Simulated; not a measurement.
# Mn4Co4Si4, r2SCAN: a self-consistent calculation at fixed positions

Program: an electronic-structure code (development build), plane waves with its own PAW datasets. The cell is strained, with displaced atoms. It was generated, and needn't be a real material.

## Input

Lengths are in Å, energies in eV and positions fractional. Keys for the starting density, mixing and convergence are left out.

```yaml
crystal:
  lattice:
    - [5.906744, 0.017334, 0.116626]
    - [0.010995, 3.61369, -0.049782]
    - [0.13735, -0.092428, 7.08653]
  atoms:
    - { symbol: Mn, position: [0.98479, 0.313555, 0.146131] }
    - { symbol: Mn, position: [0.477751, 0.759479, 0.66844] }
    - { symbol: Mn, position: [0.499164, 0.158636, 0.295255] }
    - { symbol: Mn, position: [0.9962, 0.739173, 0.813842] }
    - { symbol: Co, position: [0.105997, 0.304976, 0.559605] }
    - { symbol: Co, position: [0.359295, 0.82611, 0.051432] }
    - { symbol: Co, position: [0.618462, 0.19085, 0.943983] }
    - { symbol: Co, position: [0.8408, 0.772907, 0.437293] }
    - { symbol: Si, position: [0.722965, 0.294197, 0.568524] }
    - { symbol: Si, position: [0.738783, 0.768639, 0.136684] }
    - { symbol: Si, position: [0.261573, 0.162826, 0.87328] }
    - { symbol: Si, position: [0.238376, 0.753769, 0.36865] }
kpoints:
  mp_grid: { grid: [3, 5, 3], shift: [0.0, 0.5, 0.0] }
magnetization:
  spin_polarized: false
scf:
  occupations: { method: fermi_dirac }
  lower_state_search: "off"
hamiltonian:
  pseudopotentials: { kind: paw }
  xc: r2scan
basis:
  ecutwfc: 500
```

## Result

- Free energy: -38693.1030 eV per cell, -3224.4253 eV per atom (its zero depends on the PAW datasets)
- Energy extrapolated to zero smearing: -38692.7817 eV per cell
- Valence electrons: 144
- k-points at the start of the run: 23
- Spin: not polarised

Electrons near each atom are the smooth valence density's integral over a sphere (radii in Å: Mn 1.40, Co 1.39, Si 1.40). The spheres may overlap, only waves up to 11 Å⁻¹ are summed, and the values aren't ionic charges.

| Atom | Electrons |
|---|---|
| Mn 1 | 14.63 |
| Mn 2 | 14.66 |
| Mn 3 | 15.00 |
| Mn 4 | 14.45 |
| Co 5 | 17.06 |
| Co 6 | 17.62 |
| Co 7 | 17.21 |
| Co 8 | 17.43 |
| Si 9 | 4.15 |
| Si 10 | 4.22 |
| Si 11 | 4.64 |
| Si 12 | 3.83 |

Long-wave Fourier components of the smooth valence density, as the integral over the cell of the density times exp(-iG·r), in electrons:

| h k l | d, Å | Re | Im |
|---|---|---|---|
| 0 0 1 | 7.080 | 2.94 | -0.48 |
| 1 0 0 | 5.903 | -1.31 | 1.64 |
| 1 0 1 | 4.624 | -11.1 | -0.39 |
| 1 0 -1 | 4.449 | -19.0 | -6.31 |
| 0 1 0 | 3.613 | 11.1 | 3.14 |
| 0 0 2 | 3.540 | 15.2 | -5.03 |
| 0 1 -1 | 3.254 | 24.3 | -0.35 |
| 0 1 1 | 3.183 | -6.72 | -10.1 |
| 1 1 0 | 3.091 | -20.1 | -0.18 |
| 1 0 2 | 3.090 | -17.9 | -0.64 |
| 1 -1 0 | 3.072 | -21.9 | 2.93 |
| 1 0 -2 | 2.985 | 23.3 | 3.77 |
| 2 0 0 | 2.952 | 32.9 | 3.99 |
| 1 -1 1 | 2.864 | -37.3 | -5.50 |

This state isn't known to be the ground state. Spin polarisation was switched off, and a magnetic state may lie much lower.
